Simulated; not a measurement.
# S7P2Hg2, PBE: a self-consistent calculation at fixed positions

Program: an electronic-structure code (development build), plane waves with its own PAW datasets. The cell is strained, with displaced atoms. It was generated, and needn't be a real material.

## Input

Lengths are in Å, energies in eV and positions fractional. Keys for the starting density, mixing and convergence are left out.

```yaml
crystal:
  lattice:
    - [0.023751, 5.806634, 0.298433]
    - [5.651026, -2.881129, -0.343302]
    - [2.303777, -0.396487, -8.173747]
  atoms:
    - { symbol: S, position: [0.817656, 0.018164, 0.799704] }
    - { symbol: S, position: [0.719651, 0.944778, 0.208618] }
    - { symbol: S, position: [0.594577, 0.529298, 0.629572] }
    - { symbol: S, position: [0.094622, 0.464724, 0.361923] }
    - { symbol: P, position: [0.901551, 0.801107, 0.705606] }
    - { symbol: P, position: [0.099775, 0.167013, 0.308098] }
    - { symbol: Hg, position: [0.229495, 0.433671, 0.788637] }
    - { symbol: Hg, position: [0.774667, 0.576462, 0.1653] }
    - { symbol: S, position: [0.172139, 0.809356, 0.890818] }
    - { symbol: S, position: [0.357558, 0.275998, 0.124238] }
    - { symbol: S, position: [0.25548, 0.041535, 0.512423] }
kpoints:
  mp_grid: { grid: [4, 4, 3], shift: [0.5, 0.5, 0.0] }
magnetization:
  spin_polarized: false
scf:
  occupations: { method: fermi_dirac }
  lower_state_search: "off"
hamiltonian:
  pseudopotentials: { kind: paw }
  xc: pbe
basis:
  ecutwfc: 420
```

## Result

- Free energy: -35452.1998 eV per cell, -3222.9273 eV per atom (its zero depends on the PAW datasets)
- Energy extrapolated to zero smearing: -35452.1954 eV per cell
- Valence electrons: 92
- k-points at the start of the run: 24
- Spin: not polarised

Electrons near each atom are the smooth valence density's integral over a sphere (radii in Å: S 1.32, P 1.39, Hg 1.40). The spheres may overlap, only waves up to 11 Å⁻¹ are summed, and the values aren't ionic charges.

| Atom | Electrons |
|---|---|
| S 1 | 5.38 |
| S 2 | 5.16 |
| S 3 | 5.40 |
| S 4 | 5.35 |
| P 5 | 5.18 |
| P 6 | 5.44 |
| Hg 7 | 18.53 |
| Hg 8 | 18.56 |
| S 9 | 5.26 |
| S 10 | 5.55 |
| S 11 | 5.46 |

Long-wave Fourier components of the smooth valence density, as the integral over the cell of the density times exp(-iG·r), in electrons:

| h k l | d, Å | Re | Im |
|---|---|---|---|
| 0 0 1 | 8.058 | 9.69 | 1.81 |
| 0 1 0 | 5.395 | -22.4 | 0.68 |
| 0 1 1 | 5.293 | -5.02 | 3.72 |
| 1 0 0 | 5.178 | 10.4 | -3.47 |
| 1 -1 0 | 5.021 | 20.6 | 0.03 |
| 1 -1 -1 | 4.785 | 22.0 | -3.60 |
| 1 0 1 | 4.471 | 23.3 | 5.63 |
| 1 0 -1 | 4.250 | -21.7 | 4.95 |
| 0 0 2 | 4.029 | -27.7 | -6.12 |
| 0 1 -1 | 3.959 | -9.98 | 3.84 |
| 1 -1 1 | 3.880 | -17.8 | -1.45 |
| 0 1 2 | 3.839 | 21.8 | 7.96 |
| 1 -1 -2 | 3.569 | 13.4 | -2.64 |
| 1 0 2 | 3.269 | 16.6 | 5.48 |

This state isn't known to be the ground state.
